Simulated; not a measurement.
# GeCu2Zn4Hg, HSE06: a self-consistent calculation at fixed positions

Program: an electronic-structure code (development build), plane waves with its own PAW datasets. The cell is a known structure type with other elements put in, then strained and with its atoms displaced. It was generated, and needn't be a real material.

## Input

Lengths are in Å, energies in eV and positions fractional. Keys for the starting density, mixing and convergence are left out.

```yaml
crystal:
  lattice:
    - [0.058435, 5.287381, 0.014104]
    - [5.281268, 0.058435, -0.021977]
    - [2.690982, 2.659347, -4.994269]
  atoms:
    - { symbol: Ge, position: [0.51266, 0.477521, 0.002318] }
    - { symbol: Cu, position: [0.263283, 0.739216, 0.476083] }
    - { symbol: Cu, position: [0.758454, 0.287659, 0.523756] }
    - { symbol: Zn, position: [0.458085, 0.407263, 0.743162] }
    - { symbol: Zn, position: [0.574945, 0.135322, 0.243749] }
    - { symbol: Zn, position: [0.875986, 0.817805, 0.73037] }
    - { symbol: Zn, position: [0.133793, 0.637319, 0.246659] }
    - { symbol: Hg, position: [0.03378, 0.00287, 0.997446] }
kpoints:
  mp_grid: { grid: [2, 2, 2], shift: [0, 0, 0] }
magnetization:
  spin_polarized: false
scf:
  occupations: { method: gaussian, width: 0.0174 }
hamiltonian:
  pseudopotentials: { kind: paw }
  xc: hse06
basis:
  ecutwfc: 420
```

## Result

The hybrid ran on the mesh above. Its free energy and density were then corrected to a 4×4×4 mesh, by adding the change that a PBE run showed between the two meshes.

- Free energy: -44624.9286 eV per cell, -5578.1161 eV per atom (its zero depends on the PAW datasets)
- Valence electrons: 120
- k-points at the start of the run: 8
- Spin: not polarised

Electrons near each atom are the smooth valence density's integral over a sphere (radii in Å: Ge 1.40, Cu 1.40, Zn 1.40, Hg 1.40). The spheres may overlap, only waves up to 11 Å⁻¹ are summed, and the values aren't ionic charges.

| Atom | Electrons |
|---|---|
| Ge 1 | 14.16 |
| Cu 2 | 18.97 |
| Cu 3 | 18.96 |
| Zn 4 | 12.46 |
| Zn 5 | 11.96 |
| Zn 6 | 11.66 |
| Zn 7 | 12.21 |
| Hg 8 | 18.94 |

Long-wave Fourier components of the smooth valence density, as its integral over the cell times exp(-iG·r), in electrons:

| h k l | d, Å | Re | Im |
|---|---|---|---|
| 0 0 1 | 4.990 | -6.28 | 0.00 |
| 0 1 1 | 4.684 | 11.0 | -7.79 |
| 1 0 0 | 4.682 | -1.28 | -0.93 |
| 1 0 1 | 4.661 | -8.46 | -2.84 |
| 0 1 0 | 4.651 | -4.77 | 2.23 |
| 1 1 1 | 3.778 | -2.28 | 5.34 |
| 1 -1 0 | 3.695 | -6.81 | -15.7 |
| 1 1 2 | 3.015 | 49.9 | -36.3 |
| 1 1 0 | 3.009 | 52.2 | 24.0 |
| 1 -1 -1 | 2.984 | 45.2 | -35.6 |
| 1 -1 1 | 2.956 | 50.9 | 28.1 |
| 0 1 2 | 2.825 | -5.28 | -3.19 |
| 1 0 -1 | 2.823 | 12.2 | -2.61 |
| 1 0 2 | 2.809 | 15.5 | -3.11 |

This state isn't known to be the ground state.
